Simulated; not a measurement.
# Cl6Cs2SrTb, PBE: a self-consistent calculation at fixed positions

Program: an electronic-structure code (development build), plane waves with its own PAW datasets. The cell is a crystal's, with a point defect. It was generated, and needn't be a real material.

## Input

Lengths are in Å, energies in eV and positions fractional. Keys for the starting density, mixing and convergence are left out.

```yaml
crystal:
  lattice:
    - [-0.11574, 5.627259, 5.540481]
    - [5.342633, 0.033308, 5.391433]
    - [5.392453, 5.528031, -0.016511]
  atoms:
    - { symbol: Cl, position: [0.761999, 0.245456, 0.234206] }
    - { symbol: Cl, position: [0.262673, 0.73603, 0.238643] }
    - { symbol: Cl, position: [0.237721, 0.767791, 0.74451] }
    - { symbol: Cl, position: [0.736754, 0.253309, 0.778951] }
    - { symbol: Cl, position: [0.234695, 0.247825, 0.748035] }
    - { symbol: Cl, position: [0.75742, 0.748648, 0.256184] }
    - { symbol: Cs, position: [0.254153, 0.231854, 0.263134] }
    - { symbol: Sr, position: [0.76658, 0.737702, 0.734381] }
    - { symbol: Cs, position: [0.529801, 0.491068, 0.484663] }
    - { symbol: Tb, position: [0.014291, 0.997408, 0.987688] }
kpoints:
  mp_grid: { grid: [3, 3, 3], shift: [0.0, 0.0, 0.5] }
magnetization:
  spin_polarized: false
scf:
  occupations: { method: fermi_dirac }
  lower_state_search: "off"
hamiltonian:
  pseudopotentials: { kind: paw }
  xc: pbe
basis:
  ecutwfc: 420
```

## Result

- Free energy: -31318.7673 eV per cell, -3131.8767 eV per atom (its zero depends on the PAW datasets)
- Energy extrapolated to zero smearing: -31318.2949 eV per cell
- Valence electrons: 89
- k-points at the start of the run: 14
- Spin: not polarised

Electrons near each atom are the smooth valence density's integral over a sphere (radii in Å: Cl 1.28, Cs 1.40, Sr 1.40, Tb 1.40). The spheres may overlap, only waves up to 11 Å⁻¹ are summed, and the values aren't ionic charges.

| Atom | Electrons |
|---|---|
| Cl 1 | 6.29 |
| Cl 2 | 6.24 |
| Cl 3 | 6.28 |
| Cl 4 | 6.26 |
| Cl 5 | 6.27 |
| Cl 6 | 6.28 |
| Cs 7 | 6.68 |
| Sr 8 | 7.80 |
| Cs 9 | 6.93 |
| Tb 10 | 16.95 |

Long-wave Fourier components of the smooth valence density, as its integral over the cell times exp(-iG·r), in electrons:

| h k l | d, Å | Re | Im |
|---|---|---|---|
| 1 0 0 | 6.475 | 11.2 | 0.69 |
| 0 0 1 | 6.323 | 9.93 | 1.45 |
| 1 1 1 | 6.293 | 12.9 | -0.59 |
| 0 1 0 | 6.244 | 10.0 | 0.77 |
| 1 0 1 | 5.559 | 20.5 | 1.51 |
| 1 1 0 | 5.471 | 20.5 | -2.81 |
| 0 1 1 | 5.423 | 20.3 | 0.38 |
| 2 1 1 | 3.947 | 19.3 | -2.51 |
| 1 0 -1 | 3.911 | 18.6 | -3.73 |
| 1 -1 0 | 3.905 | 19.0 | -4.25 |
| 1 1 2 | 3.860 | 19.2 | 1.92 |
| 0 1 -1 | 3.854 | 18.9 | -2.34 |
| 1 2 1 | 3.795 | 18.7 | 1.71 |
| 2 0 1 | 3.383 | 11.6 | -1.60 |

This state isn't known to be the ground state.
